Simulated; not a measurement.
# Mn2Sb2S4Br2, r2SCAN with spin-orbit coupling: a self-consistent calculation at fixed positions

Program: an electronic-structure code (development build), plane waves with its own PAW datasets. The cell is strained, with displaced atoms. It was generated, and needn't be a real material.

## Input

Lengths are in Å, energies in eV and positions fractional. Keys for the starting density, mixing and convergence are left out.

```yaml
crystal:
  lattice:
    - [0.114429, 4.030764, -0.02959]
    - [5.950405, -1.827154, 0.168481]
    - [-0.073866, 0.07861, -9.613464]
  atoms:
    - { symbol: Mn, position: [0.021378, 0.995817, 0.501667] }
    - { symbol: Sb, position: [0.317922, 0.586127, 0.814417] }
    - { symbol: Sb, position: [0.699174, 0.420482, 0.180356] }
    - { symbol: S, position: [0.887723, 0.830087, 0.767971] }
    - { symbol: S, position: [0.05028, 0.139255, 0.238824] }
    - { symbol: Br, position: [0.389209, 0.737551, 0.44165] }
    - { symbol: Br, position: [0.624626, 0.25253, 0.580699] }
    - { symbol: S, position: [0.37846, 0.729049, 0.037002] }
    - { symbol: S, position: [0.676148, 0.298631, 0.950602] }
    - { symbol: Mn, position: [0.979525, 2.9e-05, 0.992793] }
kpoints:
  mp_grid: { grid: [5, 3, 2], shift: [0.5, 0.0, 0.0] }
magnetization:
  noncollinear: true
  spin_orbit: true
scf:
  occupations: { method: gaussian, width: 0.1068 }
hamiltonian:
  pseudopotentials: { kind: paw_fr }
  xc: r2scan
basis:
  ecutwfc: 500
```

## Result

- Free energy: -29983.2147 eV per cell, -2998.3215 eV per atom (its zero depends on the PAW datasets)
- Energy extrapolated to zero smearing: -29983.1662 eV per cell
- Valence electrons: 98
- k-points at the start of the run: 16
- Spin: spinor wavefunctions, with every site's spin moment under 0.01 μB

Electrons near each atom are the smooth valence density's integral over a sphere (radii in Å: Mn 1.40, Sb 1.40, S 1.32, Br 1.40). The spheres may overlap, only waves up to 11 Å⁻¹ are summed, and the values aren't ionic charges.

| Atom | Electrons |
|---|---|
| Mn 1 | 14.00 |
| Sb 2 | 13.11 |
| Sb 3 | 12.97 |
| S 4 | 5.40 |
| S 5 | 5.25 |
| Br 6 | 6.10 |
| Br 7 | 6.09 |
| S 8 | 5.45 |
| S 9 | 5.42 |
| Mn 10 | 14.20 |

Long-wave Fourier components of the smooth valence density, as its integral over the cell times exp(-iG·r), in electrons:

| h k l | d, Å | Re | Im |
|---|---|---|---|
| 0 0 1 | 9.607 | 11.4 | 2.20 |
| 0 1 0 | 5.998 | 7.71 | 1.50 |
| 0 1 -1 | 5.168 | 2.06 | -0.05 |
| 0 1 1 | 5.012 | -20.7 | -0.25 |
| 0 0 2 | 4.804 | 15.1 | 0.44 |
| 1 0 0 | 3.887 | 11.6 | 2.63 |
| 0 1 -2 | 3.813 | 41.1 | -0.10 |
| 1 -1 0 | 3.748 | 16.6 | 1.18 |
| 0 1 2 | 3.689 | 18.4 | 1.56 |
| 1 0 1 | 3.610 | 8.98 | 3.07 |
| 1 0 -1 | 3.596 | -11.2 | 5.29 |
| 1 -1 1 | 3.524 | -11.7 | 3.66 |
| 1 -1 -1 | 3.461 | 10.8 | 2.21 |
| 0 0 3 | 3.203 | -16.8 | 1.85 |

A later search on this cell and these settings reached a lower state, so the state above isn't the ground state.
